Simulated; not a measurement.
# Nb4O5FK, PBE: a self-consistent calculation at fixed positions

Program: an electronic-structure code (development build), plane waves with its own PAW datasets. The cell is strained, with displaced atoms. It was generated, and needn't be a real material.

## Input

Lengths are in Å, energies in eV and positions fractional. Keys for the starting density, mixing and convergence are left out.

```yaml
crystal:
  lattice:
    - [3.900824, -0.065856, -0.054742]
    - [-0.065856, 4.259647, -0.104537]
    - [-0.110368, -0.21076, 8.434227]
  atoms:
    - { symbol: Nb, position: [0.491916, 0.993387, 0.998615] }
    - { symbol: Nb, position: [0.999143, 0.49959, 0.999253] }
    - { symbol: O, position: [0.009933, 0.985001, 0.001416] }
    - { symbol: Nb, position: [0.490239, 0.49086, 0.230327] }
    - { symbol: Nb, position: [0.500321, 0.495746, 0.76828] }
    - { symbol: F, position: [0.505696, 0.491888, 0.5048] }
    - { symbol: O, position: [0.989367, 0.506149, 0.259419] }
    - { symbol: O, position: [0.496313, 0.99935, 0.250749] }
    - { symbol: O, position: [0.001062, 0.503969, 0.744816] }
    - { symbol: O, position: [0.505032, 0.999234, 0.748536] }
    - { symbol: K, position: [0.986327, 0.003531, 0.501087] }
kpoints:
  mp_grid: { grid: [5, 4, 2], shift: [0.0, 0.5, 0.5] }
magnetization:
  spin_polarized: false
scf:
  occupations: { method: fermi_dirac }
  lower_state_search: "off"
hamiltonian:
  pseudopotentials: { kind: paw }
  xc: pbe
basis:
  ecutwfc: 420
```

## Result

- Free energy: -23401.3322 eV per cell, -2127.3938 eV per atom (its zero depends on the PAW datasets)
- Energy extrapolated to zero smearing: -23401.2917 eV per cell
- Valence electrons: 98
- k-points at the start of the run: 20
- Spin: not polarised

Electrons near each atom are the smooth valence density's integral over a sphere (radii in Å: Nb 1.40, O 0.95, F 0.96, K 1.40). The spheres may overlap, only waves up to 11 Å⁻¹ are summed, and the values aren't ionic charges.

| Atom | Electrons |
|---|---|
| Nb 1 | 12.17 |
| Nb 2 | 11.89 |
| O 3 | 5.92 |
| Nb 4 | 11.83 |
| Nb 5 | 11.87 |
| F 6 | 6.71 |
| O 7 | 5.81 |
| O 8 | 5.71 |
| O 9 | 5.83 |
| O 10 | 5.71 |
| K 11 | 7.86 |

Long-wave Fourier components of the smooth valence density, as the integral over the cell of the density times exp(-iG·r), in electrons:

| h k l | d, Å | Re | Im |
|---|---|---|---|
| 0 0 1 | 8.424 | 16.7 | 0.39 |
| 0 1 0 | 4.254 | -12.8 | 0.00 |
| 0 0 2 | 4.212 | -2.05 | -0.23 |
| 1 0 0 | 3.898 | -12.2 | -0.12 |
| 0 1 -1 | 3.876 | 3.12 | 1.34 |
| 0 1 1 | 3.723 | 2.75 | 0.94 |
| 1 0 -1 | 3.577 | 2.72 | -1.26 |
| 1 0 1 | 3.500 | 1.89 | -1.70 |
| 0 1 -2 | 3.071 | 17.2 | 0.46 |
| 1 -1 0 | 2.923 | -2.88 | -1.35 |
| 0 1 2 | 2.921 | 16.0 | 0.57 |
| 1 0 -2 | 2.902 | 16.3 | -0.41 |
| 1 1 0 | 2.827 | -2.73 | 0.83 |
| 1 0 2 | 2.821 | 15.5 | 0.59 |

This state isn't known to be the ground state.
